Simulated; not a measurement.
# Si6Ag4Li6, PBE: a self-consistent calculation at fixed positions

Program: an electronic-structure code (development build), plane waves with its own PAW datasets. The cell is strained, with displaced atoms. It was generated, and needn't be a real material.

## Input

Lengths are in Å, energies in eV and positions fractional. Keys for the starting density, mixing and convergence are left out.

```yaml
crystal:
  lattice:
    - [6.226129, -0.015407, 0.117036]
    - [-0.015407, 5.931739, -0.053778]
    - [0.119143, -0.054746, 6.021604]
  atoms:
    - { symbol: Si, position: [0.239291, 0.263645, 0.288739] }
    - { symbol: Si, position: [0.206895, 0.23685, 0.726751] }
    - { symbol: Si, position: [0.749999, 0.755723, 0.737243] }
    - { symbol: Si, position: [0.721645, 0.756041, 0.253864] }
    - { symbol: Ag, position: [0.988362, 0.996638, 0.979018] }
    - { symbol: Ag, position: [0.499799, 0.988958, 0.495726] }
    - { symbol: Ag, position: [0.491093, 0.491734, 0.041876] }
    - { symbol: Ag, position: [0.024926, 0.487565, 0.46918] }
    - { symbol: Li, position: [0.000522, 0.961488, 0.477228] }
    - { symbol: Li, position: [0.494635, 0.98802, 0.99554] }
    - { symbol: Li, position: [0.529854, 0.462476, 0.502489] }
    - { symbol: Li, position: [0.953586, 0.475656, 0.002179] }
    - { symbol: Si, position: [0.246599, 0.750672, 0.230097] }
    - { symbol: Si, position: [0.77366, 0.216662, 0.745016] }
    - { symbol: Li, position: [0.753436, 0.209801, 0.275066] }
    - { symbol: Li, position: [0.261967, 0.754469, 0.713394] }
kpoints:
  mp_grid: { grid: [3, 3, 3], shift: [0.0, 0.0, 0.5] }
magnetization:
  spin_polarized: false
scf:
  occupations: { method: fermi_dirac }
  lower_state_search: "off"
hamiltonian:
  pseudopotentials: { kind: paw }
  xc: pbe
basis:
  ecutwfc: 420
```

## Result

- Free energy: -35403.5284 eV per cell, -2212.7205 eV per atom (its zero depends on the PAW datasets)
- Energy extrapolated to zero smearing: -35403.4691 eV per cell
- Valence electrons: 118
- k-points at the start of the run: 14
- Spin: not polarised

Electrons near each atom are the smooth valence density's integral over a sphere (radii in Å: Si 1.40, Ag 1.40, Li 1.40). The spheres may overlap, only waves up to 11 Å⁻¹ are summed, and the values aren't ionic charges.

| Atom | Electrons |
|---|---|
| Si 1 | 3.70 |
| Si 2 | 3.41 |
| Si 3 | 3.31 |
| Si 4 | 3.43 |
| Ag 5 | 18.40 |
| Ag 6 | 18.43 |
| Ag 7 | 18.30 |
| Ag 8 | 18.55 |
| Li 9 | 3.28 |
| Li 10 | 3.01 |
| Li 11 | 3.03 |
| Li 12 | 3.00 |
| Si 13 | 3.41 |
| Si 14 | 3.41 |
| Li 15 | 3.06 |
| Li 16 | 2.94 |

Long-wave Fourier components of the smooth valence density, as its integral over the cell times exp(-iG·r), in electrons:

| h k l | d, Å | Re | Im |
|---|---|---|---|
| 1 0 0 | 6.223 | 0.54 | -1.21 |
| 0 0 1 | 6.018 | -2.51 | -6.16 |
| 0 1 0 | 5.931 | 1.59 | -0.69 |
| 1 0 1 | 4.411 | -0.23 | 7.25 |
| 1 -1 0 | 4.303 | 0.18 | 6.46 |
| 1 1 0 | 4.284 | 0.39 | 2.16 |
| 0 1 -1 | 4.263 | 0.45 | -8.30 |
| 1 0 -1 | 4.245 | 1.34 | -0.66 |
| 0 1 1 | 4.187 | -0.50 | 8.67 |
| 1 -1 1 | 3.568 | 47.4 | -1.47 |
| 1 1 1 | 3.512 | 48.3 | 2.06 |
| 1 1 -1 | 3.468 | 45.2 | -0.06 |
| 1 -1 -1 | 3.436 | 45.3 | -3.37 |
| 2 0 0 | 3.111 | 47.3 | -0.72 |

This state isn't known to be the ground state.
